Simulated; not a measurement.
# BaSb2O6, r2SCAN: a self-consistent calculation at fixed positions

Program: an electronic-structure code (development build), plane waves with its own PAW datasets. The cell is strained, with displaced atoms. It was generated, and needn't be a real material.

## Input

Lengths are in Å, energies in eV and positions fractional. Keys for the starting density, mixing and convergence are left out.

```yaml
crystal:
  lattice:
    - [2.692157, 4.555044, 0.006577]
    - [-2.61195, 4.508737, 0.056709]
    - [-0.054448, 0.039684, 5.712032]
  atoms:
    - { symbol: Ba, position: [0.001324, 0.000834, 0.002874] }
    - { symbol: Sb, position: [0.326775, 0.331915, 0.500477] }
    - { symbol: Sb, position: [0.653447, 0.680529, 0.503941] }
    - { symbol: O, position: [0.395125, 0.615618, 0.316297] }
    - { symbol: O, position: [0.991718, 0.393999, 0.314481] }
    - { symbol: O, position: [0.598028, 0.003466, 0.309674] }
    - { symbol: O, position: [0.003845, 0.614052, 0.68778] }
    - { symbol: O, position: [0.606656, 0.397356, 0.685776] }
    - { symbol: O, position: [0.393671, 0.989806, 0.676393] }
kpoints:
  mp_grid: { grid: [4, 4, 3], shift: [0.5, 0.0, 0.0] }
magnetization:
  spin_polarized: false
scf:
  occupations: { method: cold, width: 0.0357 }
  lower_state_search: "off"
hamiltonian:
  pseudopotentials: { kind: paw }
  xc: r2scan
basis:
  ecutwfc: 500
```

## Result

- Free energy: -22376.3587 eV per cell, -2486.2621 eV per atom (its zero depends on the PAW datasets)
- Energy extrapolated to zero smearing: -22376.3587 eV per cell
- Valence electrons: 76
- k-points at the start of the run: 24
- Spin: not polarised

Electrons near each atom are the smooth valence density's integral over a sphere (radii in Å: Ba 1.40, Sb 1.40, O 0.95). The spheres may overlap, only waves up to 11 Å⁻¹ are summed, and the values aren't ionic charges.

| Atom | Electrons |
|---|---|
| Ba 1 | 7.32 |
| Sb 2 | 14.23 |
| Sb 3 | 14.58 |
| O 4 | 5.88 |
| O 5 | 5.82 |
| O 6 | 5.88 |
| O 7 | 5.82 |
| O 8 | 5.87 |
| O 9 | 5.96 |

Long-wave Fourier components of the smooth valence density, as the integral over the cell of the density times exp(-iG·r), in electrons:

| h k l | d, Å | Re | Im |
|---|---|---|---|
| 0 0 1 | 5.711 | -31.1 | 0.04 |
| 1 0 0 | 4.613 | -12.0 | -0.79 |
| 0 1 0 | 4.542 | -10.2 | 1.16 |
| 1 1 0 | 4.531 | -11.4 | -1.16 |
| 1 0 -1 | 3.605 | 17.3 | 0.78 |
| 0 1 1 | 3.596 | 14.9 | -1.20 |
| 1 1 1 | 3.574 | 16.4 | 1.06 |
| 1 0 1 | 3.572 | 17.1 | 0.98 |
| 1 1 -1 | 3.525 | 17.0 | 0.48 |
| 0 1 -1 | 3.515 | 15.9 | -0.15 |
| 0 0 2 | 2.855 | 1.84 | -0.92 |
| 1 -1 0 | 2.651 | 6.52 | 1.35 |
| 2 1 0 | 2.645 | 7.62 | 1.77 |
| 1 2 0 | 2.605 | 6.82 | -0.23 |

This state isn't known to be the ground state.
